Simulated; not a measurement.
# Ba4Mg8, a composed functional: a self-consistent calculation at fixed positions

Program: an electronic-structure code (development build), plane waves with its own PAW datasets. The cell is strained, with displaced atoms. It was generated, and needn't be a real material.

## Input

Lengths are in Å, energies in eV and positions fractional. Keys for the starting density, mixing and convergence are left out.

```yaml
crystal:
  lattice:
    - [3.290663, 5.934187, 0.078424]
    - [-3.109893, 5.829818, 0.026295]
    - [0.082861, 0.096103, 10.51701]
  atoms:
    - { symbol: Ba, position: [0.344417, 0.324788, 0.065648] }
    - { symbol: Ba, position: [0.65263, 0.677515, 0.56856] }
    - { symbol: Ba, position: [0.317233, 0.360237, 0.456617] }
    - { symbol: Ba, position: [0.654435, 0.653392, 0.951908] }
    - { symbol: Mg, position: [0.995886, 0.998913, 0.007002] }
    - { symbol: Mg, position: [0.013932, 0.004229, 0.519536] }
    - { symbol: Mg, position: [0.87473, 0.777298, 0.253074] }
    - { symbol: Mg, position: [0.179521, 0.678764, 0.730813] }
    - { symbol: Mg, position: [0.306407, 0.841245, 0.259187] }
    - { symbol: Mg, position: [0.127873, 0.220933, 0.751767] }
    - { symbol: Mg, position: [0.839258, 0.330851, 0.246317] }
    - { symbol: Mg, position: [0.698637, 0.139411, 0.755281] }
kpoints:
  mp_grid: { grid: [3, 3, 2], shift: [0.0, 0.5, 0.5] }
magnetization:
  spin_polarized: false
scf:
  occupations: { method: methfessel_paxton, width: 0.0741 }
  lower_state_search: "off"
hamiltonian:
  pseudopotentials: { kind: paw }
  xc: { exchange: pbe, correlation: lda }
basis:
  ecutwfc: 420
```

## Result

- Free energy: -39543.4432 eV per cell, -3295.2869 eV per atom (its zero depends on the PAW datasets)
- Energy extrapolated to zero smearing: -39543.4400 eV per cell
- Valence electrons: 120
- k-points at the start of the run: 9
- Spin: not polarised

Electrons near each atom are the smooth valence density's integral over a sphere (radii in Å: Ba 1.40, Mg 1.40). The spheres may overlap, only waves up to 11 Å⁻¹ are summed, and the values aren't ionic charges.

| Atom | Electrons |
|---|---|
| Ba 1 | 7.39 |
| Ba 2 | 7.41 |
| Ba 3 | 7.40 |
| Ba 4 | 7.40 |
| Mg 5 | 8.87 |
| Mg 6 | 8.91 |
| Mg 7 | 8.87 |
| Mg 8 | 8.90 |
| Mg 9 | 8.86 |
| Mg 10 | 8.88 |
| Mg 11 | 8.86 |
| Mg 12 | 8.87 |

Long-wave Fourier components of the smooth valence density, as its integral over the cell times exp(-iG·r), in electrons:

| h k l | d, Å | Re | Im |
|---|---|---|---|
| 0 0 1 | 10.515 | -1.20 | 1.11 |
| 1 1 0 | 5.879 | 14.8 | -1.43 |
| 1 0 0 | 5.695 | 18.0 | -1.77 |
| 0 1 0 | 5.547 | 8.46 | 1.15 |
| 0 0 2 | 5.257 | -14.6 | -6.05 |
| 1 1 1 | 5.170 | -6.19 | 0.92 |
| 1 1 -1 | 5.093 | 6.15 | -1.62 |
| 1 0 1 | 5.056 | 2.52 | 3.15 |
| 1 0 -1 | 4.962 | -4.78 | 4.26 |
| 0 1 -1 | 4.917 | -7.25 | -4.51 |
| 0 1 1 | 4.896 | 8.61 | -0.30 |
| 1 1 2 | 3.954 | 1.98 | -1.99 |
| 1 0 2 | 3.907 | -6.86 | -3.11 |
| 1 1 -2 | 3.885 | -0.60 | 2.00 |

This state isn't known to be the ground state.
